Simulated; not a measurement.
# TeCd2Cl6, r2SCAN: a self-consistent calculation at fixed positions

Program: an electronic-structure code (development build), plane waves with its own PAW datasets. The cell is a known structure type with other elements put in, then strained and with its atoms displaced. It was generated, and needn't be a real material.

## Input

Lengths are in Å, energies in eV and positions fractional. Keys for the starting density, mixing and convergence are left out.

```yaml
crystal:
  lattice:
    - [-0.062515, 5.072588, 5.036126]
    - [5.185109, 0.119925, 4.853685]
    - [5.288481, 4.993519, 0.016554]
  atoms:
    - { symbol: Te, position: [0.022939, 0.004289, 0.972959] }
    - { symbol: Cd, position: [0.266674, 0.262715, 0.242597] }
    - { symbol: Cd, position: [0.700158, 0.744513, 0.78971] }
    - { symbol: Cl, position: [0.756984, 0.210829, 0.288584] }
    - { symbol: Cl, position: [0.242992, 0.800687, 0.24978] }
    - { symbol: Cl, position: [0.277155, 0.715364, 0.74714] }
    - { symbol: Cl, position: [0.749705, 0.250386, 0.776141] }
    - { symbol: Cl, position: [0.241608, 0.25896, 0.756531] }
    - { symbol: Cl, position: [0.717901, 0.780607, 0.241475] }
kpoints:
  mp_grid: { grid: [3, 3, 3], shift: [0.0, 0.5, 0.5] }
magnetization:
  spin_polarized: false
scf:
  occupations: { method: fermi_dirac }
  lower_state_search: "off"
hamiltonian:
  pseudopotentials: { kind: paw }
  xc: r2scan
total_charge: -1
basis:
  ecutwfc: 500
```

## Result

- Free energy: -30031.4659 eV per cell, -3336.8295 eV per atom (its zero depends on the PAW datasets)
- Energy extrapolated to zero smearing: -30031.3834 eV per cell
- Valence electrons: 99
- k-points at the start of the run: 14
- Spin: not polarised

Electrons near each atom are the smooth valence density's integral over a sphere (radii in Å: Te 1.40, Cd 1.40, Cl 1.28). The spheres may overlap, only waves up to 11 Å⁻¹ are summed, and the values aren't ionic charges.

| Atom | Electrons |
|---|---|
| Te 1 | 13.95 |
| Cd 2 | 18.54 |
| Cd 3 | 18.54 |
| Cl 4 | 6.15 |
| Cl 5 | 6.23 |
| Cl 6 | 6.16 |
| Cl 7 | 6.27 |
| Cl 8 | 6.27 |
| Cl 9 | 6.20 |

Long-wave Fourier components of the smooth valence density, as its integral over the cell times exp(-iG·r), in electrons:

| h k l | d, Å | Re | Im |
|---|---|---|---|
| 1 0 0 | 5.962 | 4.55 | -2.60 |
| 1 1 1 | 5.867 | 15.6 | 0.05 |
| 0 0 1 | 5.829 | 18.2 | 1.57 |
| 0 1 0 | 5.676 | 13.9 | -0.52 |
| 0 1 1 | 5.266 | -10.6 | 0.75 |
| 1 0 1 | 4.970 | -10.8 | -0.06 |
| 1 1 0 | 4.932 | -9.72 | -4.94 |
| 1 0 -1 | 3.660 | 29.0 | 2.25 |
| 1 1 2 | 3.631 | 31.9 | 1.75 |
| 1 -1 0 | 3.598 | 31.4 | 5.98 |
| 2 1 1 | 3.574 | 30.0 | 0.54 |
| 1 2 1 | 3.542 | 30.5 | -5.74 |
| 0 1 -1 | 3.432 | 30.0 | 4.72 |
| 1 -1 -1 | 3.173 | 18.6 | -1.08 |

This state isn't known to be the ground state.
